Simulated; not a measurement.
# La2O3ZnFeSb, a composed functional: a self-consistent calculation at fixed positions

Program: an electronic-structure code (development build), plane waves with its own PAW datasets. The cell is a stack of two films. It was generated, and needn't be a real material.

## Input

Lengths are in Å, energies in eV and positions fractional. Keys for the starting density, mixing and convergence are left out.

```yaml
crystal:
  lattice:
    - [3.835497, -0.073473, -0.063744]
    - [1.854119, 3.447158, -0.067554]
    - [-0.160504, -0.103743, 9.987178]
  atoms:
    - { symbol: La, position: [0.340584, 0.13499, 0.466111] }
    - { symbol: La, position: [0.004384, 0.800258, 0.154869] }
    - { symbol: O, position: [0.666235, 0.71108, 0.306196] }
    - { symbol: O, position: [0.423852, 0.469069, 0.308691] }
    - { symbol: O, position: [0.940541, 0.201781, 0.310061] }
    - { symbol: Zn, position: [0.308421, 0.627, 0.699361] }
    - { symbol: Fe, position: [0.976388, 0.283249, 0.866065] }
    - { symbol: Sb, position: [0.642558, 0.9573, 0.7787] }
kpoints:
  mp_grid: { grid: [5, 5, 2], shift: [0.5, 0.0, 0.5] }
magnetization:
  spin_polarized: false
scf:
  occupations: { method: gaussian, width: 0.1281 }
  lower_state_search: "off"
hamiltonian:
  pseudopotentials: { kind: paw }
  xc: { exchange: r2scan, correlation: pbe }
basis:
  ecutwfc: 500
```

## Result

- Free energy: -28535.2261 eV per cell, -3566.9033 eV per atom (its zero depends on the PAW datasets)
- Energy extrapolated to zero smearing: -28535.2066 eV per cell
- Valence electrons: 83
- k-points at the start of the run: 25
- Spin: not polarised

Electrons near each atom are the smooth valence density's integral over a sphere (radii in Å: La 1.40, O 0.95, Zn 1.40, Fe 1.40, Sb 1.40). The spheres may overlap, only waves up to 11 Å⁻¹ are summed, and the values aren't ionic charges.

| Atom | Electrons |
|---|---|
| La 1 | 8.60 |
| La 2 | 8.57 |
| O 3 | 5.79 |
| O 4 | 5.78 |
| O 5 | 5.89 |
| Zn 6 | 11.89 |
| Fe 7 | 15.87 |
| Sb 8 | 13.72 |

Long-wave Fourier components of the smooth valence density, as its integral over the cell times exp(-iG·r), in electrons:

| h k l | d, Å | Re | Im |
|---|---|---|---|
| 0 0 1 | 9.981 | -1.15 | 9.82 |
| 0 0 2 | 4.991 | -29.4 | 19.3 |
| 0 1 0 | 3.481 | 1.34 | -2.85 |
| 1 0 0 | 3.412 | 3.06 | 0.23 |
| 0 0 3 | 3.327 | -3.18 | -3.62 |
| 0 1 -1 | 3.309 | -1.28 | -6.44 |
| 1 1 0 | 3.305 | -0.14 | -3.18 |
| 0 1 1 | 3.265 | 3.65 | 0.15 |
| 1 0 -1 | 3.248 | 12.1 | 9.18 |
| 1 0 1 | 3.210 | 15.0 | 6.27 |
| 1 1 -1 | 3.174 | -0.31 | -0.11 |
| 1 1 1 | 3.101 | -0.63 | -7.06 |
| 0 1 -2 | 2.885 | -17.1 | -10.6 |
| 1 0 -2 | 2.842 | 13.7 | -11.0 |

This state isn't known to be the ground state.
